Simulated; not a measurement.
# AgNMn3PbTiO3, r2SCAN +U: a self-consistent calculation at fixed positions

Program: an electronic-structure code (development build), plane waves with its own PAW datasets. The cell is a stack of two films. It was generated, and needn't be a real material.

## Input

Lengths are in Å, energies in eV and positions fractional. Keys for the starting density, mixing and convergence are left out.

```yaml
crystal:
  lattice:
    - [4.009251, 0.002013, 0.010992]
    - [0.00203, 4.046708, -0.016226]
    - [0.024044, -0.035204, 8.808709]
  atoms:
    - { symbol: Ag, position: [0.328337, 0.681437, 0.355391] }
    - { symbol: "N", position: [0.884334, 0.179532, 0.111308] }
    - { symbol: Mn, position: [0.411185, 0.157394, 0.104188], spin: 4.5 }
    - { symbol: Mn, position: [0.864801, 0.68793, 0.108977], spin: 4.5 }
    - { symbol: Mn, position: [0.867963, 0.20025, 0.376313], spin: 4.5 }
    - { symbol: Pb, position: [0.567342, 0.46631, 0.863284] }
    - { symbol: Ti, position: [0.058347, 0.895058, 0.651393], spin: 1.0 }
    - { symbol: O, position: [0.041665, 0.352613, 0.645342] }
    - { symbol: O, position: [0.037612, 0.91635, 0.884143] }
    - { symbol: O, position: [0.576647, 0.916775, 0.63735] }
kpoints:
  mp_grid: { grid: [5, 5, 2], shift: [0.5, 0.0, 0.5] }
magnetization:
  spin_polarized: true
scf:
  occupations: { method: fermi_dirac, width: 0.0106 }
  lower_state_search: full
hamiltonian:
  pseudopotentials: { kind: paw }
  xc: r2scan
  hubbard:
    projectors: all-electron-ortho-atomic
    sites:
      - { species: Mn, l: d, u_eff: 5.38 }
      - { species: Ti, l: d, u_eff: 2.34 }
basis:
  ecutwfc: 500
```

## Result

- Free energy: -35826.1577 eV per cell, -3582.6158 eV per atom (its zero depends on the PAW datasets)
- Energy extrapolated to zero smearing: -35826.1572 eV per cell
- Valence electrons: 113
- k-points at the start of the run: 25
- Spin: collinear
- Total spin moment of the cell: about 4.8 μB

Electrons near each atom are the smooth valence density's integral over a sphere (radii in Å: Ag 1.40, N 1.02, Mn 1.40, Pb 1.40, Ti 1.40, O 0.95). The spheres may overlap, only waves up to 11 Å⁻¹ are summed, and the values aren't ionic charges. The spin moments are the program's own, from other spheres that don't overlap.

| Atom | Electrons | Spin moment, μB |
|---|---|---|
| Ag 1 | 18.15 | 0.01 |
| N 2 | 5.03 | -0.03 |
| Mn 3 | 14.54 | 3.70 |
| Mn 4 | 14.47 | -3.83 |
| Mn 5 | 13.81 | 4.37 |
| Pb 6 | 11.96 | 0.03 |
| Ti 7 | 11.43 | -0.03 |
| O 8 | 5.70 | 0.01 |
| O 9 | 5.61 | 0.01 |
| O 10 | 5.68 | 0.03 |

Long-wave Fourier components of the smooth valence density, as its integral over the cell times exp(-iG·r), in electrons:

| h k l | d, Å | Re | Im |
|---|---|---|---|
| 0 0 1 | 8.808 | 3.64 | -13.2 |
| 0 0 2 | 4.404 | -3.25 | -4.62 |
| 0 1 0 | 4.047 | 4.58 | 3.96 |
| 1 0 0 | 4.009 | 6.59 | 1.56 |
| 0 1 -1 | 3.688 | -1.35 | -6.48 |
| 0 1 1 | 3.666 | -4.89 | -1.26 |
| 1 0 1 | 3.657 | -8.08 | 11.1 |
| 1 0 -1 | 3.642 | -6.11 | 5.25 |
| 0 1 -2 | 2.992 | 3.36 | 10.7 |
| 1 0 2 | 2.973 | 4.43 | -4.70 |
| 0 1 2 | 2.968 | 0.65 | -18.8 |
| 1 0 -2 | 2.957 | -4.52 | 11.8 |
| 0 0 3 | 2.936 | 14.0 | -20.1 |
| 1 1 0 | 2.849 | 15.6 | 0.13 |

This state isn't known to be the ground state.
